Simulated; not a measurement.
# Te4Ru4O6Se3Al, r2SCAN: a self-consistent calculation at fixed positions

Program: an electronic-structure code (development build), plane waves with its own PAW datasets. The cell is a crystal's, with a point defect. It was generated, and needn't be a real material.

## Input

Lengths are in Å, energies in eV and positions fractional. Keys for the starting density, mixing and convergence are left out.

```yaml
crystal:
  lattice:
    - [0.063497, 7.949052, -0.208234]
    - [4.018184, 0.031748, -0.016278]
    - [2.030063, -1.735716, -8.908326]
  atoms:
    - { symbol: Te, position: [0.678747, 0.718592, 0.610056] }
    - { symbol: Te, position: [0.149995, 0.670903, 0.653857] }
    - { symbol: Te, position: [0.846975, 0.330258, 0.365018] }
    - { symbol: Te, position: [0.333484, 0.311799, 0.35331] }
    - { symbol: Ru, position: [0.012362, 0.462309, 0.999602] }
    - { symbol: Ru, position: [0.47452, 0.522416, 0.972099] }
    - { symbol: Ru, position: [0.241169, 0.004566, 0.002995] }
    - { symbol: Ru, position: [0.756937, 0.982503, 0.005121] }
    - { symbol: O, position: [0.848404, 0.777184, 0.481748] }
    - { symbol: O, position: [0.361366, 0.73549, 0.50217] }
    - { symbol: O, position: [0.622045, 0.212226, 0.506107] }
    - { symbol: O, position: [0.142522, 0.287153, 0.507163] }
    - { symbol: O, position: [0.270297, 0.48178, 0.017548] }
    - { symbol: O, position: [0.762651, 0.470393, 0.995442] }
    - { symbol: Se, position: [0.960001, 0.05238, 0.829503] }
    - { symbol: Al, position: [0.455706, 0.104434, 0.824476] }
    - { symbol: Se, position: [0.531747, 0.928916, 0.181858] }
    - { symbol: Se, position: [0.042737, 0.929277, 0.199287] }
kpoints:
  mp_grid: { grid: [3, 5, 2], shift: [0.0, 0.0, 0.5] }
magnetization:
  spin_polarized: false
scf:
  occupations: { method: fermi_dirac }
  lower_state_search: "off"
hamiltonian:
  pseudopotentials: { kind: paw }
  xc: r2scan
basis:
  ecutwfc: 500
```

## Result

- Free energy: -71912.0171 eV per cell, -3995.1121 eV per atom (its zero depends on the PAW datasets)
- Energy extrapolated to zero smearing: -71911.7954 eV per cell
- Valence electrons: 215
- k-points at the start of the run: 15
- Spin: not polarised

Electrons near each atom are the smooth valence density's integral over a sphere (radii in Å: Te 1.40, Ru 1.40, O 0.95, Se 1.40, Al 1.40). The spheres may overlap, only waves up to 11 Å⁻¹ are summed, and the values aren't ionic charges.

| Atom | Electrons |
|---|---|
| Te 1 | 14.21 |
| Te 2 | 13.83 |
| Te 3 | 13.85 |
| Te 4 | 13.77 |
| Ru 5 | 15.57 |
| Ru 6 | 15.81 |
| Ru 7 | 15.60 |
| Ru 8 | 15.43 |
| O 9 | 5.73 |
| O 10 | 5.51 |
| O 11 | 5.64 |
| O 12 | 5.54 |
| O 13 | 5.97 |
| O 14 | 5.77 |
| Se 15 | 15.30 |
| Al 16 | 2.29 |
| Se 17 | 15.09 |
| Se 18 | 15.14 |

Long-wave Fourier components of the smooth valence density, as its integral over the cell times exp(-iG·r), in electrons:

| h k l | d, Å | Re | Im |
|---|---|---|---|
| 0 0 1 | 8.943 | 29.1 | -12.6 |
| 1 0 0 | 7.839 | 15.6 | -0.96 |
| 1 0 -1 | 6.455 | 8.57 | -14.9 |
| 1 0 1 | 5.459 | 2.56 | 5.01 |
| 0 0 2 | 4.471 | 46.1 | -2.53 |
| 1 0 -2 | 4.198 | -7.18 | -4.47 |
| 0 1 1 | 3.926 | -0.45 | -12.1 |
| 2 0 0 | 3.919 | 0.59 | -0.46 |
| 0 1 0 | 3.914 | 9.03 | 5.30 |
| 2 0 -1 | 3.833 | 5.98 | 10.1 |
| 1 0 2 | 3.631 | -11.4 | 10.7 |
| 1 1 0 | 3.579 | 4.65 | 1.64 |
| 1 -1 -1 | 3.539 | 11.8 | -0.78 |
| 1 1 1 | 3.483 | 6.88 | 6.88 |

This state isn't known to be the ground state.
